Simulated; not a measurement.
# Pt2Cu2Sn2S4, HSE06: a self-consistent calculation at fixed positions

Program: an electronic-structure code (development build), plane waves with its own PAW datasets. The cell is a known structure type with other elements put in, at an estimated volume. It was generated, and needn't be a real material.

## Input

Lengths are in Å, energies in eV and positions fractional. Keys for the starting density, mixing and convergence are left out.

```yaml
crystal:
  lattice:
    - [-5.983307, 0.0, 0.0]
    - [0.0, 0.0, 3.840277]
    - [0.0, 8.116112, 1.920138]
  atoms:
    - { symbol: Pt, position: [0.75, 0.873, 0.36] }
    - { symbol: Pt, position: [0.25, 0.233, 0.64] }
    - { symbol: Cu, position: [0.751, 0.598, 0.908] }
    - { symbol: Cu, position: [0.251, 0.506, 0.092] }
    - { symbol: Sn, position: [0.133, 0.822, 0.46] }
    - { symbol: Sn, position: [0.633, 0.282, 0.54] }
    - { symbol: S, position: [0.35, 0.634, 0.832] }
    - { symbol: S, position: [0.85, 0.466, 0.168] }
    - { symbol: S, position: [0.35, 0.934, 0.232] }
    - { symbol: S, position: [0.85, 0.166, 0.768] }
kpoints:
  mp_grid: { grid: [2, 3, 2], shift: [0, 0, 0] }
magnetization:
  spin_polarized: false
scf:
  occupations: { method: methfessel_paxton, width: 0.0176 }
hamiltonian:
  pseudopotentials: { kind: paw }
  xc: hse06
basis:
  ecutwfc: 420
```

## Result

The hybrid ran on the mesh above. Its free energy and density were then corrected to a 3×5×3 mesh, by adding the change that a PBE run showed between the two meshes.

- Free energy: -53967.9168 eV per cell, -5396.7917 eV per atom (its zero depends on the PAW datasets)
- Valence electrons: 126
- k-points at the start of the run: 8
- Spin: not polarised

Electrons near each atom are the smooth valence density's integral over a sphere (radii in Å: Pt 1.40, Cu 1.40, Sn 1.40, S 1.32). The spheres may overlap, only waves up to 11 Å⁻¹ are summed, and the values aren't ionic charges.

| Atom | Electrons |
|---|---|
| Pt 1 | 17.29 |
| Pt 2 | 17.29 |
| Cu 3 | 18.72 |
| Cu 4 | 18.72 |
| Sn 5 | 12.73 |
| Sn 6 | 12.73 |
| S 7 | 5.35 |
| S 8 | 5.35 |
| S 9 | 5.52 |
| S 10 | 5.52 |

Long-wave Fourier components of the smooth valence density, as its integral over the cell times exp(-iG·r), in electrons:

| h k l | d, Å | Re | Im |
|---|---|---|---|
| 0 0 1 | 8.116 | -9.00 | 0.00 |
| 1 0 1 | 4.816 | -0.93 | -2.92 |
| 1 0 -1 | 4.816 | 0.93 | 2.92 |
| 0 0 2 | 4.058 | 14.5 | 0.00 |
| 0 1 1 | 3.737 | -17.0 | 5.67 |
| 0 1 0 | 3.737 | -17.0 | 5.67 |
| 1 0 2 | 3.358 | -41.9 | 3.69 |
| 1 0 -2 | 3.358 | 41.9 | -3.69 |
| 1 1 0 | 3.170 | -8.20 | 10.9 |
| 1 1 1 | 3.170 | 8.20 | -10.9 |
| 1 -1 0 | 3.170 | 13.1 | -3.30 |
| 1 -1 -1 | 3.170 | -13.1 | 3.30 |
| 0 1 2 | 3.132 | -47.7 | 16.3 |
| 0 1 -1 | 3.132 | -47.7 | 16.3 |

This state isn't known to be the ground state.
